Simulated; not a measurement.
# CoN2H, ωPBEh: a self-consistent calculation at fixed positions

Program: an electronic-structure code (development build), plane waves with its own PAW datasets. The cell is a known structure type with other elements put in, then strained and with its atoms displaced. It was generated, and needn't be a real material.

## Input

Lengths are in Å, energies in eV and positions fractional. Keys for the starting density, mixing and convergence are left out.

```yaml
crystal:
  lattice:
    - [2.878907, -0.005434, -0.009534]
    - [-1.444159, 2.512781, 0.00497]
    - [-1.455681, 0.839761, 4.43457]
  atoms:
    - { symbol: Co, position: [0.995326, 0.01172, 0.993007], spin: 3.0 }
    - { symbol: "N", position: [0.39886, 0.601548, 0.213113] }
    - { symbol: "N", position: [0.594286, 0.391102, 0.78377] }
    - { symbol: H, position: [0.499927, 0.489092, 0.515811] }
kpoints:
  mp_grid: { grid: [7, 7, 4], shift: [0, 0, 0] }
magnetization:
  spin_polarized: true
scf:
  occupations: { method: fermi_dirac }
hamiltonian:
  pseudopotentials: { kind: paw }
  xc: wpbeh
basis:
  ecutwfc: 420
```

## Result

- Free energy: -5905.6909 eV per cell, -1476.4227 eV per atom (its zero depends on the PAW datasets)
- Energy extrapolated to zero smearing: -5905.6809 eV per cell
- Valence electrons: 28
- k-points at the start of the run: 99
- Spin: collinear
- Total spin moment of the cell: about 2.0 μB

Electrons near each atom are the smooth valence density's integral over a sphere (radii in Å: Co 1.39, N 1.02, H 0.66). The spheres may overlap, only waves up to 11 Å⁻¹ are summed, and the values aren't ionic charges. The spin moments are the program's own, from other spheres that don't overlap.

| Atom | Electrons | Spin moment, μB |
|---|---|---|
| Co 1 | 17.98 | 0.74 |
| N 2 | 4.84 | 0.38 |
| N 3 | 4.99 | 0.23 |
| H 4 | 0.81 | 0.00 |

Long-wave Fourier components of the smooth valence density, as its integral over the cell times exp(-iG·r), in electrons:

| h k l | d, Å | Re | Im |
|---|---|---|---|
| 0 0 1 | 4.430 | 15.5 | 0.73 |
| 0 1 0 | 2.466 | 6.30 | -0.97 |
| 1 -1 -1 | 2.461 | 5.85 | 0.69 |
| 1 0 0 | 2.448 | 6.15 | 0.25 |
| 0 1 1 | 2.348 | 13.4 | -0.29 |
| 1 0 -1 | 2.339 | 13.2 | -0.06 |
| 1 -1 0 | 2.337 | 12.6 | 1.04 |
| 0 0 2 | 2.215 | 6.24 | 0.74 |
| 1 -1 -2 | 2.004 | 7.06 | 0.28 |
| 0 1 -1 | 2.003 | 6.66 | -1.09 |
| 1 0 1 | 1.989 | 6.76 | 0.54 |
| 0 1 2 | 1.825 | 11.7 | 0.32 |
| 1 0 -2 | 1.824 | 11.8 | -0.58 |
| 1 -1 1 | 1.816 | 11.7 | 1.37 |

This state isn't known to be the ground state. A hybrid can settle in a wrong state on a partly filled d or f shell, so these values are doubtful.
